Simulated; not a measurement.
# CoTi7O16, PBE +U: a self-consistent calculation at fixed positions

Program: an electronic-structure code (development build), plane waves with its own PAW datasets. The cell is a crystal's, with a point defect. It was generated, and needn't be a real material.

## Input

Lengths are in Å, energies in eV and positions fractional. Keys for the starting density, mixing and convergence are left out.

```yaml
crystal:
  lattice:
    - [4.55043035, 4.55043035, 0.0]
    - [-4.55043035, 4.55043035, 0.0]
    - [0.0, 0.0, 5.87005515]
  atoms:
    - { symbol: Co, position: [0.0, 0.0, 0.0], spin: 3.0 }
    - { symbol: Ti, position: [0.0, 0.0, 0.5] }
    - { symbol: Ti, position: [0.5, 0.5, 0.0] }
    - { symbol: Ti, position: [0.5, 0.5, 0.5] }
    - { symbol: Ti, position: [0.5, 0.0, 0.25] }
    - { symbol: Ti, position: [0.5, 0.0, 0.75] }
    - { symbol: Ti, position: [0.0, 0.5, 0.25] }
    - { symbol: Ti, position: [0.0, 0.5, 0.75] }
    - { symbol: O, position: [0.300456344, 0.0, 0.0] }
    - { symbol: O, position: [0.304, 0.0, 0.5] }
    - { symbol: O, position: [0.804, 0.5, 0.0] }
    - { symbol: O, position: [0.804, 0.5, 0.5] }
    - { symbol: O, position: [0.699543656, 0.0, 0.0] }
    - { symbol: O, position: [0.696, 0.0, 0.5] }
    - { symbol: O, position: [0.196, 0.5, 0.0] }
    - { symbol: O, position: [0.196, 0.5, 0.5] }
    - { symbol: O, position: [0.5, 0.696, 0.25] }
    - { symbol: O, position: [0.5, 0.696, 0.75] }
    - { symbol: O, position: [0.0, 0.193690184, 0.247053806] }
    - { symbol: O, position: [0.0, 0.193690184, 0.752946194] }
    - { symbol: O, position: [0.5, 0.304, 0.25] }
    - { symbol: O, position: [0.5, 0.304, 0.75] }
    - { symbol: O, position: [0.0, 0.806309816, 0.247053806] }
    - { symbol: O, position: [0.0, 0.806309816, 0.752946194] }
kpoints:
  mp_grid: { grid: [3, 3, 3], shift: [0.0, 0.0, 0.0] }
magnetization:
  spin_polarized: true
scf:
  occupations: { method: fermi_dirac, width: 0.0161 }
hamiltonian:
  pseudopotentials: { kind: paw }
  xc: pbe
  hubbard:
    projectors: all-electron-ortho-atomic
    sites: [{ species: Co, l: d, u_eff: 3.29 }]
basis:
  ecutwfc: 420
total_charge: -2
```

## Result

- Free energy: -31705.4764 eV per cell, -1321.0615 eV per atom (its zero depends on the PAW datasets)
- Energy extrapolated to zero smearing: -31705.4756 eV per cell
- Valence electrons: 199
- k-points at the start of the run: 8
- Spin: collinear
- Total spin moment of the cell: about 0.5 μB

Electrons near each atom are the smooth valence density's integral over a sphere (radii in Å: Co 1.39, Ti 1.40, O 0.95). The spheres may overlap, only waves up to 11 Å⁻¹ are summed, and the values aren't ionic charges. The spin moments are the program's own, from other spheres that don't overlap.

| Atom | Electrons | Spin moment, μB |
|---|---|---|
| Co 1 | 17.81 | 0.39 |
| Ti 2 | 12.14 | 0.04 |
| Ti 3 | 12.19 | 0.01 |
| Ti 4 | 12.23 | 0.01 |
| Ti 5 | 12.15 | 0.05 |
| Ti 6 | 12.15 | 0.05 |
| Ti 7 | 12.15 | 0.01 |
| Ti 8 | 12.15 | 0.01 |
| O 9 | 5.75 | -0.02 |
| O 10 | 5.82 | 0.00 |
| O 11 | 5.81 | 0.00 |
| O 12 | 5.82 | 0.00 |
| O 13 | 5.75 | -0.02 |
| O 14 | 5.82 | 0.00 |
| O 15 | 5.81 | 0.00 |
| O 16 | 5.82 | 0.00 |
| O 17 | 5.82 | 0.00 |
| O 18 | 5.82 | 0.00 |
| O 19 | 5.77 | -0.01 |
| O 20 | 5.77 | -0.01 |
| O 21 | 5.82 | 0.00 |
| O 22 | 5.82 | 0.00 |
| O 23 | 5.77 | -0.01 |
| O 24 | 5.77 | -0.01 |

Eigenvalues of the Hubbard occupation matrices (spin up; spin down):

- Co 1 3d: 0.34 0.61 0.98 0.98 0.99; 0.24 0.31 0.97 0.98 0.99

Long-wave Fourier components of the smooth valence density, as its integral over the cell times exp(-iG·r), in electrons:

| h k l | d, Å | Re | Im |
|---|---|---|---|
| 0 1 0 | 6.435 | 5.64 | 0.00 |
| 1 0 0 | 6.435 | 5.56 | 0.00 |
| 0 0 1 | 5.870 | 5.76 | 0.00 |
| 1 1 0 | 4.550 | 5.86 | 0.00 |
| 1 -1 0 | 4.550 | 5.86 | 0.00 |
| 0 1 1 | 4.337 | 5.51 | 0.00 |
| 0 1 -1 | 4.337 | 5.51 | 0.00 |
| 1 0 1 | 4.337 | 5.98 | 0.00 |
| 1 0 -1 | 4.337 | 5.98 | 0.00 |
| 1 1 1 | 3.596 | 5.67 | 0.00 |
| 1 1 -1 | 3.596 | 5.67 | 0.00 |
| 1 -1 1 | 3.596 | 5.67 | 0.00 |
| 1 -1 -1 | 3.596 | 5.67 | 0.00 |
| 0 2 0 | 3.218 | 74.2 | 0.00 |

This state isn't known to be the ground state.
